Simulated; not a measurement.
# IrPb3N, PBE with spin-orbit coupling: a self-consistent calculation at fixed positions

Program: an electronic-structure code (development build), plane waves with its own PAW datasets. The cell is a known structure type with other elements put in, then strained and with its atoms displaced. It was generated, and needn't be a real material.

## Input

Lengths are in Å, energies in eV and positions fractional. Keys for the starting density, mixing and convergence are left out.

```yaml
crystal:
  lattice:
    - [4.939801, 0.169451, 0.139546]
    - [0.169451, 5.090739, 0.003843]
    - [0.139546, 0.003843, 4.894049]
  atoms:
    - { symbol: Ir, position: [0.012914, 0.999166, 0.98148], spin: 1, spin_axis: [0.0285, 0.00078, 0.99959] }
    - { symbol: Pb, position: [0.012159, 0.506323, 0.495411] }
    - { symbol: Pb, position: [0.47997, 0.98953, 0.493848] }
    - { symbol: Pb, position: [0.499998, 0.490406, 0.00501] }
    - { symbol: "N", position: [0.485403, 0.491274, 0.499199] }
kpoints:
  mp_grid: { grid: [4, 4, 4], shift: [0.5, 0.0, 0.0] }
magnetization:
  noncollinear: true
  spin_orbit: true
scf:
  occupations: { method: gaussian, width: 0.0109 }
hamiltonian:
  pseudopotentials: { kind: paw_fr }
  xc: pbe
basis:
  ecutwfc: 420
```

## Result

- Free energy: -48181.1361 eV per cell, -9636.2272 eV per atom (its zero depends on the PAW datasets)
- Energy extrapolated to zero smearing: -48181.1359 eV per cell
- Valence electrons: 64
- k-points at the start of the run: 64
- Spin: spinor wavefunctions, with every site's spin moment under 0.01 μB

Electrons near each atom are the smooth valence density's integral over a sphere (radii in Å: Ir 1.40, Pb 1.40, N 1.02). The spheres may overlap, only waves up to 11 Å⁻¹ are summed, and the values aren't ionic charges.

| Atom | Electrons |
|---|---|
| Ir 1 | 15.46 |
| Pb 2 | 11.97 |
| Pb 3 | 11.91 |
| Pb 4 | 11.94 |
| N 5 | 4.64 |

Long-wave Fourier components of the smooth valence density, as its integral over the cell times exp(-iG·r), in electrons:

| h k l | d, Å | Re | Im |
|---|---|---|---|
| 0 1 0 | 5.082 | -1.28 | 0.32 |
| 1 0 0 | 4.926 | -1.22 | -3.68 |
| 0 0 1 | 4.888 | -1.38 | 0.53 |
| 1 1 0 | 3.663 | 6.87 | -0.49 |
| 1 0 1 | 3.572 | 6.54 | 2.86 |
| 0 1 -1 | 3.525 | 6.56 | -2.70 |
| 0 1 1 | 3.521 | 6.57 | 0.37 |
| 1 -1 0 | 3.423 | 6.39 | -1.58 |
| 1 0 -1 | 3.375 | 6.18 | -0.55 |
| 1 1 1 | 2.991 | 28.6 | 1.16 |
| 1 1 -1 | 2.875 | 27.2 | -1.59 |
| 1 -1 1 | 2.859 | 27.3 | 0.16 |
| 1 -1 -1 | 2.752 | 26.0 | -2.43 |
| 0 2 0 | 2.541 | 29.5 | 1.46 |

This state isn't known to be the ground state.
